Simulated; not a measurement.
# Li2AgAl, HSE06: a self-consistent calculation at fixed positions

Program: an electronic-structure code (development build), plane waves with its own PAW datasets. The cell is strained, with displaced atoms. It was generated, and needn't be a real material.

## Input

Lengths are in Å, energies in eV and positions fractional. Keys for the starting density, mixing and convergence are left out.

```yaml
crystal:
  lattice:
    - [-0.030003, 3.235807, 3.196916]
    - [3.085232, -0.058641, 3.225554]
    - [3.035332, 3.214546, -0.008741]
  atoms:
    - { symbol: Li, position: [0.538051, 0.500923, 0.520037] }
    - { symbol: Ag, position: [0.77233, 0.762362, 0.722264] }
    - { symbol: Al, position: [0.987253, 0.012267, 0.990445] }
    - { symbol: Li, position: [0.30318, 0.271353, 0.141298] }
kpoints:
  mp_grid: { grid: [3, 3, 3], shift: [0, 0, 0] }
magnetization:
  spin_polarized: false
scf:
  occupations: { method: fermi_dirac, width: 0.1426 }
hamiltonian:
  pseudopotentials: { kind: paw }
  xc: hse06
basis:
  ecutwfc: 420
```

## Result

The hybrid ran on the mesh above. Its free energy and density were then corrected to a 5×5×5 mesh, by adding the change that a PBE run showed between the two meshes.

- Free energy: -8541.7891 eV per cell, -2135.4473 eV per atom (its zero depends on the PAW datasets)
- Valence electrons: 28
- k-points at the start of the run: 14
- Spin: not polarised

Electrons near each atom are the smooth valence density's integral over a sphere (radii in Å: Li 1.40, Ag 1.40, Al 1.40). The spheres may overlap, only waves up to 11 Å⁻¹ are summed, and the values aren't ionic charges.

| Atom | Electrons |
|---|---|
| Li 1 | 2.81 |
| Ag 2 | 18.17 |
| Al 3 | 1.97 |
| Li 4 | 2.81 |

Long-wave Fourier components of the smooth valence density, as the integral over the cell of the density times exp(-iG·r), in electrons:

| h k l | d, Å | Re | Im |
|---|---|---|---|
| 0 1 0 | 3.723 | -0.27 | 12.3 |
| 1 0 0 | 3.680 | 0.24 | 12.8 |
| 0 0 1 | 3.645 | -2.28 | 12.8 |
| 1 1 1 | 3.634 | -2.07 | -11.4 |
| 1 0 1 | 3.253 | -12.7 | -1.72 |
| 1 1 0 | 3.215 | -12.1 | 3.29 |
| 0 1 1 | 3.075 | -12.0 | -2.48 |
| 0 1 -1 | 2.300 | 12.2 | -3.43 |
| 2 1 1 | 2.274 | 12.4 | -2.87 |
| 1 -1 0 | 2.263 | 12.7 | -1.28 |
| 1 2 1 | 2.229 | 12.4 | -1.60 |
| 1 0 -1 | 2.215 | 11.3 | -4.42 |
| 1 1 2 | 2.207 | 11.6 | 1.71 |
| 1 -1 1 | 1.971 | -1.75 | 7.26 |

This state isn't known to be the ground state.
